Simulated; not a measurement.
# ScNi2Ga, r2SCAN: a self-consistent calculation at fixed positions

Program: an electronic-structure code (development build), plane waves with its own PAW datasets. The cell is a known structure type with other elements put in, at an estimated volume. It was generated, and needn't be a real material.

## Input

Lengths are in Å, energies in eV and positions fractional. Keys for the starting density, mixing and convergence are left out.

```yaml
crystal:
  lattice:
    - [0.0, 2.978614, 2.978614]
    - [2.978614, 0.0, 2.978614]
    - [2.978614, 2.978614, 0.0]
  atoms:
    - { symbol: Sc, position: [0.5, 0.5, 0.5] }
    - { symbol: Ni, position: [0.25, 0.25, 0.25] }
    - { symbol: Ni, position: [0.75, 0.75, 0.75] }
    - { symbol: Ga, position: [0.0, 0.0, 0.0] }
kpoints:
  mp_grid: { grid: [5, 5, 5], shift: [0.0, 0.0, 0.0] }
magnetization:
  spin_polarized: false
scf:
  occupations: { method: fermi_dirac }
  lower_state_search: "off"
hamiltonian:
  pseudopotentials: { kind: paw }
  xc: r2scan
basis:
  ecutwfc: 500
```

## Result

- Free energy: -17623.7201 eV per cell, -4405.9300 eV per atom (its zero depends on the PAW datasets)
- Energy extrapolated to zero smearing: -17623.6733 eV per cell
- Valence electrons: 60
- k-points at the start of the run: 10
- Spin: not polarised

Electrons near each atom are the smooth valence density's integral over a sphere (radii in Å: Sc 1.40, Ni 1.38, Ga 1.40). The spheres may overlap, only waves up to 11 Å⁻¹ are summed, and the values aren't ionic charges.

| Atom | Electrons |
|---|---|
| Sc 1 | 9.95 |
| Ni 2 | 17.91 |
| Ni 3 | 17.91 |
| Ga 4 | 12.51 |

Long-wave Fourier components of the smooth valence density, as its integral over the cell times exp(-iG·r), in electrons:

| h k l | d, Å | Re | Im |
|---|---|---|---|
| 1 1 1 | 3.439 | 2.71 | 0.00 |
| 0 1 0 | 3.439 | 2.71 | 0.00 |
| 1 0 0 | 3.439 | 2.71 | 0.00 |
| 0 0 1 | 3.439 | 2.71 | 0.00 |
| 0 1 1 | 2.979 | -11.9 | 0.00 |
| 1 0 1 | 2.979 | -11.9 | 0.00 |
| 1 1 0 | 2.979 | -11.9 | 0.00 |
| 0 1 -1 | 2.106 | 33.4 | 0.00 |
| 1 0 -1 | 2.106 | 33.4 | 0.00 |
| 1 1 2 | 2.106 | 33.4 | 0.00 |
| 1 2 1 | 2.106 | 33.4 | 0.00 |
| 1 -1 0 | 2.106 | 33.4 | 0.00 |
| 2 1 1 | 2.106 | 33.4 | 0.00 |
| 1 2 2 | 1.796 | 2.88 | 0.00 |

This state isn't known to be the ground state.
